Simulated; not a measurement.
# P4Cu8Ca, a composed functional: a self-consistent calculation at fixed positions

Program: an electronic-structure code (development build), plane waves with its own PAW datasets. The cell is disordered. It was generated, and needn't be a real material.

## Input

Lengths are in Å, energies in eV and positions fractional. Keys for the starting density, mixing and convergence are left out.

```yaml
crystal:
  lattice:
    - [6.879042, -0.578071, 0.072776]
    - [-0.71209, 5.314326, -0.275274]
    - [-0.634969, -0.407172, 5.747216]
  atoms:
    - { symbol: P, position: [0.191624, 0.873723, 0.553005] }
    - { symbol: P, position: [0.720016, 0.30295, 0.364789] }
    - { symbol: P, position: [0.32785, 0.06183, 0.918942] }
    - { symbol: P, position: [0.96414, 0.598099, 0.717195] }
    - { symbol: Cu, position: [0.062572, 0.265467, 0.478878] }
    - { symbol: Cu, position: [0.424103, 0.652192, 0.334654] }
    - { symbol: Cu, position: [0.832703, 0.81748, 0.429463] }
    - { symbol: Cu, position: [0.090341, 0.806031, 0.134906] }
    - { symbol: Cu, position: [0.434458, 0.279431, 0.581021] }
    - { symbol: Cu, position: [0.293043, 0.590622, 0.855656] }
    - { symbol: Cu, position: [0.04649, 0.249289, 0.031913] }
    - { symbol: Cu, position: [0.719124, 0.086418, 0.752704] }
    - { symbol: Ca, position: [0.680118, 0.554939, 0.99125] }
kpoints:
  mp_grid: { grid: [3, 4, 3], shift: [0.5, 0.0, 0.5] }
magnetization:
  spin_polarized: false
scf:
  occupations: { method: fermi_dirac }
  lower_state_search: "off"
hamiltonian:
  pseudopotentials: { kind: paw }
  xc: { exchange: r2scan, correlation: pbesol }
basis:
  ecutwfc: 500
```

## Result

- Free energy: -57955.1961 eV per cell, -4458.0920 eV per atom (its zero depends on the PAW datasets)
- Energy extrapolated to zero smearing: -57955.1129 eV per cell
- Valence electrons: 182
- k-points at the start of the run: 19
- Spin: not polarised

Electrons near each atom are the smooth valence density's integral over a sphere (radii in Å: P 1.39, Cu 1.40, Ca 1.40). The spheres may overlap, only waves up to 11 Å⁻¹ are summed, and the values aren't ionic charges.

| Atom | Electrons |
|---|---|
| P 1 | 4.91 |
| P 2 | 4.41 |
| P 3 | 4.58 |
| P 4 | 4.81 |
| Cu 5 | 18.65 |
| Cu 6 | 18.28 |
| Cu 7 | 18.67 |
| Cu 8 | 18.64 |
| Cu 9 | 18.72 |
| Cu 10 | 18.70 |
| Cu 11 | 18.43 |
| Cu 12 | 18.37 |
| Ca 13 | 8.63 |

Long-wave Fourier components of the smooth valence density, as its integral over the cell times exp(-iG·r), in electrons:

| h k l | d, Å | Re | Im |
|---|---|---|---|
| 1 0 0 | 6.693 | 16.1 | -15.8 |
| 0 0 1 | 5.723 | -12.8 | 2.61 |
| 0 1 0 | 5.199 | -7.16 | -2.48 |
| 1 -1 0 | 4.651 | 17.1 | 29.9 |
| 1 0 -1 | 4.631 | 20.4 | 5.28 |
| 0 1 -1 | 4.123 | -35.9 | 7.33 |
| 1 0 1 | 4.114 | 8.63 | -29.9 |
| 1 1 0 | 3.716 | 20.3 | 18.3 |
| 1 -1 1 | 3.669 | -29.1 | -17.3 |
| 0 1 1 | 3.622 | 22.4 | 12.7 |
| 1 -1 -1 | 3.552 | -13.3 | 17.9 |
| 1 1 -1 | 3.371 | 46.4 | -8.97 |
| 2 0 0 | 3.347 | 7.42 | 1.74 |
| 2 -1 0 | 3.160 | 13.1 | 11.4 |

This state isn't known to be the ground state.
